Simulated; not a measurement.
# K4Gd2, PBE: a self-consistent calculation at fixed positions

Program: an electronic-structure code (development build), plane waves with its own PAW datasets. The cell is a known structure type with other elements put in, then strained and with its atoms displaced. It was generated, and needn't be a real material.

## Input

Lengths are in Å, energies in eV and positions fractional. Keys for the starting density, mixing and convergence are left out.

```yaml
crystal:
  lattice:
    - [3.260215, 5.857757, 0.035135]
    - [3.30262, -5.882264, -0.139143]
    - [0.109681, -0.106215, -7.378981]
  atoms:
    - { symbol: K, position: [0.640192, 0.315892, 0.739709] }
    - { symbol: K, position: [0.34134, 0.656921, 0.255775] }
    - { symbol: Gd, position: [0.320503, 0.655642, 0.750058] }
    - { symbol: Gd, position: [0.66591, 0.340294, 0.24589] }
    - { symbol: K, position: [0.985307, 0.995685, 0.002608] }
    - { symbol: K, position: [0.010271, 0.00687, 0.499973] }
kpoints:
  mp_grid: { grid: [3, 3, 3], shift: [0.0, 0.0, 0.5] }
magnetization:
  spin_polarized: false
scf:
  occupations: { method: fermi_dirac }
  lower_state_search: "off"
hamiltonian:
  pseudopotentials: { kind: paw }
  xc: pbe
basis:
  ecutwfc: 420
```

## Result

- Free energy: -24798.5139 eV per cell, -4133.0857 eV per atom (its zero depends on the PAW datasets)
- Energy extrapolated to zero smearing: -24797.4741 eV per cell
- Valence electrons: 72
- k-points at the start of the run: 14
- Spin: not polarised

Electrons near each atom are the smooth valence density's integral over a sphere (radii in Å: K 1.40, Gd 1.40). The spheres may overlap, only waves up to 11 Å⁻¹ are summed, and the values aren't ionic charges.

| Atom | Electrons |
|---|---|
| K 1 | 7.87 |
| K 2 | 7.87 |
| Gd 3 | 15.77 |
| Gd 4 | 15.77 |
| K 5 | 7.85 |
| K 6 | 7.85 |

Long-wave Fourier components of the smooth valence density, as its integral over the cell times exp(-iG·r), in electrons:

| h k l | d, Å | Re | Im |
|---|---|---|---|
| 0 0 1 | 7.374 | -0.38 | -0.14 |
| 1 -1 0 | 5.868 | -6.14 | 0.06 |
| 0 1 0 | 5.743 | -8.80 | -0.92 |
| 1 0 0 | 5.710 | -8.01 | -0.89 |
| 1 -1 -1 | 4.658 | 12.2 | 1.58 |
| 0 1 1 | 4.624 | -11.2 | 0.95 |
| 1 0 1 | 4.542 | 13.7 | 1.51 |
| 1 -1 1 | 4.528 | -11.8 | -0.72 |
| 1 0 -1 | 4.488 | -13.2 | 0.89 |
| 0 1 -1 | 4.444 | 11.2 | -0.22 |
| 0 0 2 | 3.687 | -24.1 | -1.13 |
| 1 -2 0 | 3.370 | 44.8 | -0.51 |
| 2 -1 0 | 3.350 | 44.5 | 2.39 |
| 1 1 0 | 3.280 | 43.8 | 2.84 |

This state isn't known to be the ground state.
